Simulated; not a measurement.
# La4Ge2Zn10, r2SCAN: a self-consistent calculation at fixed positions

Program: an electronic-structure code (development build), plane waves with its own PAW datasets. The cell is a known structure type with other elements put in, then strained and with its atoms displaced. It was generated, and needn't be a real material.

## Input

Lengths are in Å, energies in eV and positions fractional. Keys for the starting density, mixing and convergence are left out.

```yaml
crystal:
  lattice:
    - [4.400438, 0.059794, -0.031598]
    - [2.089796, -8.091169, -0.014411]
    - [0.063859, 0.001519, -9.036436]
  atoms:
    - { symbol: La, position: [0.797269, 0.413949, 0.753141] }
    - { symbol: La, position: [0.206938, 0.584795, 0.249649] }
    - { symbol: La, position: [0.00964, 0.997825, 0.996796] }
    - { symbol: La, position: [0.00368, 0.000906, 0.503889] }
    - { symbol: Ge, position: [0.446476, 0.10923, 0.752515] }
    - { symbol: Ge, position: [0.560878, 0.888995, 0.251809] }
    - { symbol: Zn, position: [0.190061, 0.631499, 0.89425] }
    - { symbol: Zn, position: [0.825123, 0.378472, 0.390705] }
    - { symbol: Zn, position: [0.811781, 0.369987, 0.107075] }
    - { symbol: Zn, position: [0.191892, 0.623298, 0.606527] }
    - { symbol: Zn, position: [0.346036, 0.306234, 0.98898] }
    - { symbol: Zn, position: [0.657677, 0.687061, 0.482985] }
    - { symbol: Zn, position: [0.664535, 0.689466, 0.016272] }
    - { symbol: Zn, position: [0.341573, 0.306909, 0.517549] }
    - { symbol: Zn, position: [0.602536, 0.79169, 0.753531] }
    - { symbol: Zn, position: [0.399069, 0.203269, 0.24893] }
kpoints:
  mp_grid: { grid: [4, 3, 2], shift: [0.5, 0.0, 0.5] }
magnetization:
  spin_polarized: false
scf:
  occupations: { method: fermi_dirac }
  lower_state_search: "off"
hamiltonian:
  pseudopotentials: { kind: paw }
  xc: r2scan
basis:
  ecutwfc: 500
```

## Result

- Free energy: -66929.5598 eV per cell, -4183.0975 eV per atom (its zero depends on the PAW datasets)
- Energy extrapolated to zero smearing: -66929.4223 eV per cell
- Valence electrons: 192
- k-points at the start of the run: 12
- Spin: not polarised

Electrons near each atom are the smooth valence density's integral over a sphere (radii in Å: La 1.40, Ge 1.40, Zn 1.40). The spheres may overlap, only waves up to 11 Å⁻¹ are summed, and the values aren't ionic charges.

| Atom | Electrons |
|---|---|
| La 1 | 8.30 |
| La 2 | 8.31 |
| La 3 | 8.17 |
| La 4 | 8.14 |
| Ge 5 | 13.04 |
| Ge 6 | 13.02 |
| Zn 7 | 11.47 |
| Zn 8 | 11.47 |
| Zn 9 | 11.48 |
| Zn 10 | 11.45 |
| Zn 11 | 11.48 |
| Zn 12 | 11.47 |
| Zn 13 | 11.49 |
| Zn 14 | 11.45 |
| Zn 15 | 11.31 |
| Zn 16 | 11.31 |

Long-wave Fourier components of the smooth valence density, as its integral over the cell times exp(-iG·r), in electrons:

| h k l | d, Å | Re | Im |
|---|---|---|---|
| 0 0 1 | 9.036 | 0.79 | -0.15 |
| 0 1 0 | 8.119 | -19.1 | 0.12 |
| 0 1 -1 | 6.039 | 12.4 | -0.61 |
| 0 1 1 | 6.039 | -11.0 | 0.58 |
| 0 0 2 | 4.518 | 4.87 | 0.45 |
| 1 0 0 | 4.275 | -27.2 | -0.15 |
| 1 1 0 | 4.217 | -29.6 | -0.80 |
| 0 2 0 | 4.059 | -24.0 | -1.27 |
| 0 1 -2 | 3.948 | -18.7 | -0.53 |
| 0 1 2 | 3.948 | -22.3 | 0.47 |
| 1 0 1 | 3.885 | 9.93 | 0.21 |
| 1 0 -1 | 3.844 | -11.1 | 0.89 |
| 1 1 1 | 3.841 | -8.81 | 1.73 |
| 1 1 -1 | 3.801 | 10.4 | -0.79 |

This state isn't known to be the ground state.
